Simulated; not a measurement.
# Sr2F8Cu2, r2SCAN: a self-consistent calculation at fixed positions

Program: an electronic-structure code (development build), plane waves with its own PAW datasets. The cell is disordered. It was generated, and needn't be a real material.

## Input

Lengths are in Å, energies in eV and positions fractional. Keys for the starting density, mixing and convergence are left out.

```yaml
crystal:
  lattice:
    - [5.182594, 0.55373, 0.326769]
    - [-1.139471, 5.282846, 1.131854]
    - [0.398315, -0.15263, 6.211391]
  atoms:
    - { symbol: Sr, position: [0.18842, 0.900684, 0.804732] }
    - { symbol: Sr, position: [0.054977, 0.584076, 0.364334] }
    - { symbol: F, position: [0.709589, 0.203451, 0.580151] }
    - { symbol: F, position: [0.920686, 0.295703, 0.761821] }
    - { symbol: F, position: [0.560529, 0.513955, 0.566796] }
    - { symbol: F, position: [0.398637, 0.267524, 0.472756] }
    - { symbol: F, position: [0.653416, 0.024088, 0.995136] }
    - { symbol: F, position: [0.942069, 0.199201, 0.041895] }
    - { symbol: F, position: [0.598447, 0.640109, 0.152191] }
    - { symbol: F, position: [0.665593, 0.333258, 0.221882] }
    - { symbol: Cu, position: [0.43957, 0.394235, 0.93385] }
    - { symbol: Cu, position: [0.590582, 0.927167, 0.369208] }
kpoints:
  mp_grid: { grid: [4, 4, 3], shift: [0.0, 0.0, 0.0] }
magnetization:
  spin_polarized: false
scf:
  occupations: { method: cold, width: 0.0192 }
  lower_state_search: "off"
hamiltonian:
  pseudopotentials: { kind: paw }
  xc: r2scan
basis:
  ecutwfc: 500
```

## Result

- Free energy: -26838.1117 eV per cell, -2236.5093 eV per atom (its zero depends on the PAW datasets)
- Energy extrapolated to zero smearing: -26838.1116 eV per cell
- Valence electrons: 114
- k-points at the start of the run: 26
- Spin: not polarised

Electrons near each atom are the smooth valence density's integral over a sphere (radii in Å: Sr 1.40, F 0.96, Cu 1.40). The spheres may overlap, only waves up to 11 Å⁻¹ are summed, and the values aren't ionic charges.

| Atom | Electrons |
|---|---|
| Sr 1 | 7.91 |
| Sr 2 | 7.92 |
| F 3 | 6.64 |
| F 4 | 6.63 |
| F 5 | 6.68 |
| F 6 | 6.71 |
| F 7 | 6.69 |
| F 8 | 6.64 |
| F 9 | 6.67 |
| F 10 | 6.68 |
| Cu 11 | 18.01 |
| Cu 12 | 18.09 |

Long-wave Fourier components of the smooth valence density, as the integral over the cell of the density times exp(-iG·r), in electrons:

| h k l | d, Å | Re | Im |
|---|---|---|---|
| 0 0 1 | 6.076 | 1.75 | -6.42 |
| 0 1 0 | 5.408 | -4.60 | -21.6 |
| 1 0 0 | 5.149 | -34.5 | 18.9 |
| 0 1 1 | 4.461 | 6.56 | -13.7 |
| 1 0 1 | 4.234 | 16.9 | 5.22 |
| 1 -1 0 | 3.961 | -2.05 | 7.77 |
| 0 1 -1 | 3.719 | -19.1 | -4.31 |
| 1 0 -1 | 3.680 | -10.2 | -15.2 |
| 1 1 0 | 3.534 | 9.10 | 10.8 |
| 1 1 1 | 3.388 | 18.8 | 19.5 |
| 1 -1 -1 | 3.355 | 7.28 | -5.65 |
| 1 -1 1 | 3.282 | 24.4 | 8.92 |
| 0 0 2 | 3.038 | 14.3 | 17.5 |
| 0 1 2 | 2.881 | -7.47 | -4.45 |

This state isn't known to be the ground state.
